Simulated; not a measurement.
# Be6Si8, PBE: a self-consistent calculation at fixed positions

Program: an electronic-structure code (development build), plane waves with its own PAW datasets. The cell is disordered. It was generated, and needn't be a real material.

## Input

Lengths are in Å, energies in eV and positions fractional. Keys for the starting density, mixing and convergence are left out.

```yaml
crystal:
  lattice:
    - [5.584195, -0.409406, 0.794871]
    - [-0.899981, 5.336486, 1.063679]
    - [-0.278751, -0.879835, 5.698485]
  atoms:
    - { symbol: Be, position: [0.746649, 0.761173, 0.420025] }
    - { symbol: Be, position: [0.378251, 0.763165, 0.608736] }
    - { symbol: Si, position: [0.569758, 0.120075, 0.393145] }
    - { symbol: Be, position: [0.629199, 0.572191, 0.77] }
    - { symbol: Be, position: [0.714968, 0.986628, 0.72719] }
    - { symbol: Si, position: [0.30037, 0.278237, 0.672325] }
    - { symbol: Si, position: [0.519758, 0.205203, 0.992433] }
    - { symbol: Si, position: [0.004818, 0.928104, 0.969626] }
    - { symbol: Si, position: [0.02102, 0.533696, 0.79924] }
    - { symbol: Si, position: [0.998926, 0.151203, 0.408526] }
    - { symbol: Be, position: [0.825524, 0.452203, 0.174854] }
    - { symbol: Be, position: [0.361712, 0.419747, 0.282552] }
    - { symbol: Si, position: [0.553066, 0.790583, 0.090806] }
    - { symbol: Si, position: [0.144566, 0.733938, 0.300485] }
kpoints:
  mp_grid: { grid: [4, 4, 3], shift: [0.5, 0.0, 0.0] }
magnetization:
  spin_polarized: false
scf:
  occupations: { method: fermi_dirac }
  lower_state_search: "off"
hamiltonian:
  pseudopotentials: { kind: paw }
  xc: pbe
basis:
  ecutwfc: 420
```

## Result

- Free energy: -5636.0460 eV per cell, -402.5747 eV per atom (its zero depends on the PAW datasets)
- Energy extrapolated to zero smearing: -5635.9673 eV per cell
- Valence electrons: 44
- k-points at the start of the run: 24
- Spin: not polarised

Electrons near each atom are the smooth valence density's integral over a sphere (radii in Å: Be 1.31, Si 1.40). The spheres may overlap, only waves up to 11 Å⁻¹ are summed, and the values aren't ionic charges.

| Atom | Electrons |
|---|---|
| Be 1 | 2.25 |
| Be 2 | 2.17 |
| Si 3 | 3.84 |
| Be 4 | 2.28 |
| Be 5 | 2.33 |
| Si 6 | 3.69 |
| Si 7 | 3.72 |
| Si 8 | 3.39 |
| Si 9 | 3.45 |
| Si 10 | 3.54 |
| Be 11 | 2.13 |
| Be 12 | 2.27 |
| Si 13 | 3.74 |
| Si 14 | 3.57 |

Long-wave Fourier components of the smooth valence density, as its integral over the cell times exp(-iG·r), in electrons:

| h k l | d, Å | Re | Im |
|---|---|---|---|
| 0 0 1 | 5.727 | -0.01 | -1.23 |
| 1 0 0 | 5.500 | -1.34 | 0.23 |
| 0 1 0 | 5.385 | 1.81 | 0.17 |
| 1 -1 0 | 4.330 | 0.00 | -0.17 |
| 1 0 1 | 4.216 | 0.06 | 1.95 |
| 0 1 1 | 4.075 | 0.54 | 0.12 |
| 0 1 -1 | 3.787 | -1.25 | 2.86 |
| 1 0 -1 | 3.757 | -0.84 | 1.03 |
| 1 -1 1 | 3.508 | -0.22 | -0.76 |
| 1 1 0 | 3.497 | -1.40 | 2.82 |
| 1 -1 -1 | 3.403 | 0.00 | -3.36 |
| 1 1 1 | 3.159 | -0.05 | -1.73 |
| 0 0 2 | 2.864 | -0.67 | 1.33 |
| 1 1 -1 | 2.836 | 0.29 | 1.46 |

This state isn't known to be the ground state.
